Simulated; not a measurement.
# O6Se2Ag6N2, LDA: a self-consistent calculation at fixed positions

Program: an electronic-structure code (development build), plane waves with its own PAW datasets. The cell matches entry 7109279 of the Crystallography Open Database, at 1.006 times its volume per atom.

## Input

Lengths are in Å, energies in eV and positions fractional. Keys for the starting density, mixing and convergence are left out.

```yaml
crystal:
  lattice:
    - [4.240202, 2.448083, 3.798914]
    - [-4.240202, 2.448083, 3.798914]
    - [0.0, -4.896166, 3.798914]
  atoms:
    - { symbol: O, position: [0.1848, 0.1373, 0.8483] }
    - { symbol: O, position: [0.8483, 0.1848, 0.1373] }
    - { symbol: O, position: [0.1373, 0.8483, 0.1848] }
    - { symbol: O, position: [0.3483, 0.6373, 0.6848] }
    - { symbol: O, position: [0.6373, 0.6848, 0.3483] }
    - { symbol: O, position: [0.6848, 0.3483, 0.6373] }
    - { symbol: Se, position: [0.0, 0.0, 0.0] }
    - { symbol: Se, position: [0.5, 0.5, 0.5] }
    - { symbol: Ag, position: [0.9859, 0.8343, 0.5198] }
    - { symbol: Ag, position: [0.5198, 0.9859, 0.8343] }
    - { symbol: Ag, position: [0.8343, 0.5198, 0.9859] }
    - { symbol: Ag, position: [0.0198, 0.3343, 0.4859] }
    - { symbol: Ag, position: [0.3343, 0.4859, 0.0198] }
    - { symbol: Ag, position: [0.4859, 0.0198, 0.3343] }
    - { symbol: "N", position: [0.8523, 0.8523, 0.8523] }
    - { symbol: "N", position: [0.3523, 0.3523, 0.3523] }
kpoints:
  mp_grid: { grid: [3, 3, 3], shift: [0.0, 0.0, 0.0] }
magnetization:
  spin_polarized: false
scf:
  occupations: { method: fermi_dirac, width: 0.0145 }
  lower_state_search: "off"
hamiltonian:
  pseudopotentials: { kind: paw }
  xc: lda
basis:
  ecutwfc: 420
```

## Result

- Free energy: -59578.6566 eV per cell, -3723.6660 eV per atom (its zero depends on the PAW datasets)
- Energy extrapolated to zero smearing: -59578.6566 eV per cell
- Valence electrons: 192
- k-points at the start of the run: 6
- Spin: not polarised

Electrons near each atom are the smooth valence density's integral over a sphere (radii in Å: O 0.95, Se 1.40, Ag 1.40, N 1.02). The spheres may overlap, only waves up to 11 Å⁻¹ are summed, and the values aren't ionic charges.

| Atom | Electrons |
|---|---|
| O 1 | 5.71 |
| O 2 | 5.71 |
| O 3 | 5.71 |
| O 4 | 5.71 |
| O 5 | 5.71 |
| O 6 | 5.71 |
| Se 7 | 17.80 |
| Se 8 | 17.80 |
| Ag 9 | 17.97 |
| Ag 10 | 17.97 |
| Ag 11 | 17.97 |
| Ag 12 | 17.97 |
| Ag 13 | 17.97 |
| Ag 14 | 17.97 |
| N 15 | 5.02 |
| N 16 | 5.02 |

Long-wave Fourier components of the smooth valence density, as the integral over the cell of the density times exp(-iG·r), in electrons:

| h k l | d, Å | Re | Im |
|---|---|---|---|
| 0 1 1 | 4.502 | 2.60 | 2.06 |
| 1 0 1 | 4.502 | 2.60 | 2.06 |
| 1 1 0 | 4.502 | 2.60 | 2.06 |
| 0 1 -1 | 4.240 | 11.2 | 0.00 |
| 1 0 -1 | 4.240 | 11.2 | 0.00 |
| 1 -1 0 | 4.240 | 11.2 | 0.00 |
| 0 0 2 | 3.087 | 46.8 | 20.2 |
| 0 2 0 | 3.087 | 46.8 | 20.2 |
| 2 0 0 | 3.087 | 46.8 | 20.2 |
| 0 1 2 | 2.829 | -33.9 | 18.0 |
| 1 0 2 | 2.829 | 33.9 | -18.0 |
| 2 0 1 | 2.829 | -33.9 | 18.0 |
| 0 2 1 | 2.829 | 33.9 | -18.0 |
| 1 2 0 | 2.829 | -33.9 | 18.0 |

This state isn't known to be the ground state.
